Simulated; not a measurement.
# Ti7Au5O2, PBE: a self-consistent calculation at fixed positions

Program: an electronic-structure code (development build), plane waves with its own PAW datasets. The cell is disordered. It was generated, and needn't be a real material.

## Input

Lengths are in Å, energies in eV and positions fractional. Keys for the starting density, mixing and convergence are left out.

```yaml
crystal:
  lattice:
    - [6.288204, 0.490803, -0.588721]
    - [0.111891, 6.592278, -0.581209]
    - [-0.464452, -0.427955, 5.535682]
  atoms:
    - { symbol: Ti, position: [0.950569, 0.308994, 0.326222] }
    - { symbol: Ti, position: [0.867058, 0.699028, 0.2056] }
    - { symbol: Ti, position: [0.066284, 0.652595, 0.820753] }
    - { symbol: Ti, position: [0.252598, 0.273706, 0.739789] }
    - { symbol: Ti, position: [0.161832, 0.035419, 0.039737] }
    - { symbol: Au, position: [0.223516, 0.792684, 0.497478] }
    - { symbol: Au, position: [0.485321, 0.58491, 0.889721] }
    - { symbol: Au, position: [0.492114, 0.194229, 0.408889] }
    - { symbol: Ti, position: [0.635862, 0.554108, 0.499925] }
    - { symbol: Ti, position: [0.779306, 0.944378, 0.631012] }
    - { symbol: Au, position: [0.273172, 0.466576, 0.202203] }
    - { symbol: Au, position: [0.483807, 0.836933, 0.247794] }
    - { symbol: O, position: [0.799742, 0.463967, 0.871713] }
    - { symbol: O, position: [0.795208, 0.273306, 0.638722] }
kpoints:
  mp_grid: { grid: [3, 3, 4], shift: [0.5, 0.0, 0.5] }
magnetization:
  spin_polarized: false
scf:
  occupations: { method: fermi_dirac }
  lower_state_search: "off"
hamiltonian:
  pseudopotentials: { kind: paw }
  xc: pbe
basis:
  ecutwfc: 420
```

## Result

- Free energy: -84369.5653 eV per cell, -6026.3975 eV per atom (its zero depends on the PAW datasets)
- Energy extrapolated to zero smearing: -84369.2999 eV per cell
- Valence electrons: 191
- k-points at the start of the run: 18
- Spin: not polarised

Electrons near each atom are the smooth valence density's integral over a sphere (radii in Å: Ti 1.40, Au 1.40, O 0.95). The spheres may overlap, only waves up to 11 Å⁻¹ are summed, and the values aren't ionic charges.

| Atom | Electrons |
|---|---|
| Ti 1 | 10.96 |
| Ti 2 | 11.14 |
| Ti 3 | 11.19 |
| Ti 4 | 11.00 |
| Ti 5 | 10.99 |
| Au 6 | 18.20 |
| Au 7 | 18.38 |
| Au 8 | 18.38 |
| Ti 9 | 11.37 |
| Ti 10 | 10.93 |
| Au 11 | 18.36 |
| Au 12 | 18.67 |
| O 13 | 5.64 |
| O 14 | 5.63 |

Long-wave Fourier components of the smooth valence density, as its integral over the cell times exp(-iG·r), in electrons:

| h k l | d, Å | Re | Im |
|---|---|---|---|
| 0 1 0 | 6.510 | -22.9 | 16.6 |
| 1 0 0 | 6.213 | -19.6 | -21.2 |
| 0 0 1 | 5.418 | -17.4 | -16.9 |
| 1 1 0 | 4.671 | 4.33 | -3.05 |
| 0 1 -1 | 4.510 | -17.8 | 13.4 |
| 1 0 -1 | 4.471 | 18.5 | -22.8 |
| 1 -1 0 | 4.336 | 1.84 | 2.68 |
| 1 1 -1 | 4.034 | 0.53 | -27.1 |
| 0 1 1 | 3.888 | -12.0 | 2.30 |
| 1 0 1 | 3.782 | -0.80 | 0.43 |
| 1 -1 -1 | 3.414 | 13.5 | -1.80 |
| 1 -1 1 | 3.358 | 28.5 | 20.2 |
| 0 2 0 | 3.255 | -11.8 | -0.64 |
| 1 1 1 | 3.189 | -8.59 | 7.18 |

This state isn't known to be the ground state.
